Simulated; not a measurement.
# Rh2Se4, PBE +U: a self-consistent calculation at fixed positions

Program: an electronic-structure code (development build), plane waves with its own PAW datasets. The cell is a known structure type with other elements put in, at an estimated volume. It was generated, and needn't be a real material.

## Input

Lengths are in Å, energies in eV and positions fractional. Keys for the starting density, mixing and convergence are left out.

```yaml
crystal:
  lattice:
    - [7.37603781, 0.0, 0.0]
    - [-1.84400945, 3.19391875, 0.0]
    - [0.0, 0.0, 5.01309116]
  atoms:
    - { symbol: Rh, position: [0.0, 0.0, 0.0] }
    - { symbol: Rh, position: [0.5, 0.0, 0.0] }
    - { symbol: Se, position: [0.166665, 0.66667, 0.25] }
    - { symbol: Se, position: [0.666665, 0.66667, 0.25] }
    - { symbol: Se, position: [0.333335, 0.33333, 0.75] }
    - { symbol: Se, position: [0.833335, 0.33333, 0.75] }
kpoints:
  mp_grid: { grid: [3, 6, 4], shift: [0.5, 0.0, 0.5] }
magnetization:
  spin_polarized: true
scf:
  occupations: { method: fermi_dirac }
hamiltonian:
  pseudopotentials: { kind: paw }
  xc: pbe
  hubbard:
    projectors: all-electron-ortho-atomic
    sites:
      - { species: Rh, l: d, u_eff: 2.9 }
      - { species: Se, l: p, u_eff: 0.0 }
    v: [{ species: [Rh, Se], l: [d, p], v: 1.34, r_cut: 2.965 }]
basis:
  ecutwfc: 420
```

## Result

- Free energy: -34683.0047 eV per cell, -5780.5008 eV per atom (its zero depends on the PAW datasets)
- Energy extrapolated to zero smearing: -34682.9503 eV per cell
- Valence electrons: 98
- k-points at the start of the run: 24
- Spin: collinear, with every site's spin moment under 0.01 μB

Electrons near each atom are the smooth valence density's integral over a sphere (radii in Å: Rh 1.40, Se 1.40). The spheres may overlap, only waves up to 11 Å⁻¹ are summed, and the values aren't ionic charges.

| Atom | Electrons |
|---|---|
| Rh 1 | 16.55 |
| Rh 2 | 16.55 |
| Se 3 | 15.04 |
| Se 4 | 15.04 |
| Se 5 | 15.04 |
| Se 6 | 15.04 |

Long-wave Fourier components of the smooth valence density, as the integral over the cell of the density times exp(-iG·r), in electrons:

| h k l | d, Å | Re | Im |
|---|---|---|---|
| 0 0 1 | 5.013 | 28.4 | 0.00 |
| 0 1 0 | 3.194 | 0.05 | 0.00 |
| 2 -1 0 | 3.194 | 0.05 | 0.00 |
| 2 0 0 | 3.194 | 0.06 | 0.00 |
| 0 1 1 | 2.694 | 54.2 | 0.00 |
| 0 1 -1 | 2.694 | -15.4 | 0.00 |
| 2 -1 1 | 2.694 | 54.2 | 0.00 |
| 2 -1 -1 | 2.694 | -15.4 | 0.00 |
| 2 0 1 | 2.694 | -15.4 | 0.00 |
| 2 0 -1 | 2.694 | 54.2 | 0.00 |
| 0 0 2 | 2.506 | -20.1 | 0.00 |
| 0 1 2 | 1.972 | 28.3 | 0.00 |
| 0 1 -2 | 1.972 | 28.4 | 0.00 |
| 2 -1 2 | 1.972 | 28.3 | 0.00 |

This state isn't known to be the ground state.
